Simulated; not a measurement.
# F6PdO2, HSE06: a self-consistent calculation at fixed positions

Program: an electronic-structure code (development build), plane waves with its own PAW datasets. The cell is a known structure type with other elements put in, at an estimated volume. It was generated, and needn't be a real material.

## Input

Lengths are in Å, energies in eV and positions fractional. Keys for the starting density, mixing and convergence are left out.

```yaml
crystal:
  lattice:
    - [4.914458, 0.0, 0.0]
    - [-1.032986, 4.829974, 0.0]
    - [-0.06009, -1.013896, 4.878129]
  atoms:
    - { symbol: F, position: [0.0836, 0.7671, 0.6794] }
    - { symbol: F, position: [0.9164, 0.2329, 0.3206] }
    - { symbol: F, position: [0.3057, 0.9531, 0.2026] }
    - { symbol: F, position: [0.6943, 0.0469, 0.7974] }
    - { symbol: Pd, position: [0.0, 0.0, 0.0] }
    - { symbol: O, position: [0.5392, 0.4276, 0.5536] }
    - { symbol: O, position: [0.4608, 0.5724, 0.4464] }
    - { symbol: F, position: [0.2282, 0.3219, 0.9101] }
    - { symbol: F, position: [0.7718, 0.6781, 0.0899] }
kpoints:
  mp_grid: { grid: [2, 2, 2], shift: [0, 0, 0] }
magnetization:
  spin_polarized: false
scf:
  occupations: { method: gaussian, width: 0.0397 }
hamiltonian:
  pseudopotentials: { kind: paw }
  xc: hse06
basis:
  ecutwfc: 420
```

## Result

The hybrid ran on the mesh above. Its free energy and density were then corrected to a 4×4×4 mesh, by adding the change that a PBE run showed between the two meshes.

- Free energy: -12940.4615 eV per cell, -1437.8291 eV per atom (its zero depends on the PAW datasets)
- Valence electrons: 72
- k-points at the start of the run: 8
- Spin: not polarised

Electrons near each atom are the smooth valence density's integral over a sphere (radii in Å: F 0.96, Pd 1.40, O 0.95). The spheres may overlap, only waves up to 11 Å⁻¹ are summed, and the values aren't ionic charges.

| Atom | Electrons |
|---|---|
| F 1 | 6.68 |
| F 2 | 6.68 |
| F 3 | 6.68 |
| F 4 | 6.68 |
| Pd 5 | 18.38 |
| O 6 | 6.06 |
| O 7 | 6.06 |
| F 8 | 6.68 |
| F 9 | 6.68 |

Long-wave Fourier components of the smooth valence density, as its integral over the cell times exp(-iG·r), in electrons:

| h k l | d, Å | Re | Im |
|---|---|---|---|
| 0 0 1 | 4.878 | 14.3 | 0.00 |
| 1 0 0 | 4.798 | 13.3 | 0.00 |
| 0 1 0 | 4.729 | 13.6 | 0.00 |
| 0 1 -1 | 3.804 | 19.3 | 0.00 |
| 1 -1 0 | 3.803 | 17.8 | 0.00 |
| 1 0 -1 | 3.520 | 16.0 | 0.00 |
| 1 0 1 | 3.330 | 16.0 | 0.00 |
| 1 -1 1 | 3.190 | 12.7 | 0.00 |
| 0 1 1 | 3.095 | 16.6 | 0.00 |
| 1 1 0 | 3.055 | 14.7 | 0.00 |
| 1 -1 -1 | 2.839 | 13.3 | 0.00 |
| 1 1 -1 | 2.808 | 12.1 | 0.00 |
| 0 0 2 | 2.439 | 4.90 | 0.00 |
| 1 1 1 | 2.414 | -25.1 | 0.00 |

This state isn't known to be the ground state.
